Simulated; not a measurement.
# PrTl, r2SCAN: a self-consistent calculation at fixed positions

Program: an electronic-structure code (development build), plane waves with its own PAW datasets. The cell is a known structure type with other elements put in, at an estimated volume. It was generated, and needn't be a real material.

## Input

Lengths are in Å, energies in eV and positions fractional. Keys for the starting density, mixing and convergence are left out.

```yaml
crystal:
  lattice:
    - [3.939219, 0.0, 0.0]
    - [0.0, 3.939219, 0.0]
    - [0.0, 0.0, 3.939219]
  atoms:
    - { symbol: Pr, position: [0.5, 0.5, 0.5] }
    - { symbol: Tl, position: [0.0, 0.0, 0.0] }
kpoints:
  mp_grid: { grid: [5, 5, 5], shift: [0.0, 0.0, 0.0] }
magnetization:
  spin_polarized: false
scf:
  occupations: { method: tetrahedron }
hamiltonian:
  pseudopotentials: { kind: paw }
  xc: r2scan
basis:
  ecutwfc: 500
```

## Result

- Free energy: -18406.5003 eV per cell, -9203.2502 eV per atom (its zero depends on the PAW datasets)
- Valence electrons: 26
- k-points at the start of the run: 63 (the crystal's symmetry wasn't imposed)
- Spin: not polarised

Electrons near each atom are the smooth valence density's integral over a sphere (radii in Å: Pr 1.40, Tl 1.40). The spheres may overlap, only waves up to 11 Å⁻¹ are summed, and the values aren't ionic charges.

| Atom | Electrons |
|---|---|
| Pr 1 | 10.35 |
| Tl 2 | 11.40 |

Long-wave Fourier components of the smooth valence density, as its integral over the cell times exp(-iG·r), in electrons:

| h k l | d, Å | Re | Im |
|---|---|---|---|
| 0 0 1 | 3.939 | 1.29 | 0.00 |
| 0 1 0 | 3.939 | 1.29 | 0.00 |
| 1 0 0 | 3.939 | 1.29 | 0.00 |
| 0 1 1 | 2.785 | 11.3 | 0.00 |
| 0 1 -1 | 2.785 | 11.3 | 0.00 |
| 1 0 1 | 2.785 | 11.3 | 0.00 |
| 1 0 -1 | 2.785 | 11.3 | 0.00 |
| 1 1 0 | 2.785 | 11.3 | 0.00 |
| 1 -1 0 | 2.785 | 11.3 | 0.00 |
| 1 1 1 | 2.274 | 1.13 | 0.00 |
| 1 1 -1 | 2.274 | 1.13 | 0.00 |
| 1 -1 1 | 2.274 | 1.17 | 0.00 |
| 1 -1 -1 | 2.274 | 1.17 | 0.00 |
| 0 0 2 | 1.970 | 6.01 | 0.00 |

This state isn't known to be the ground state.
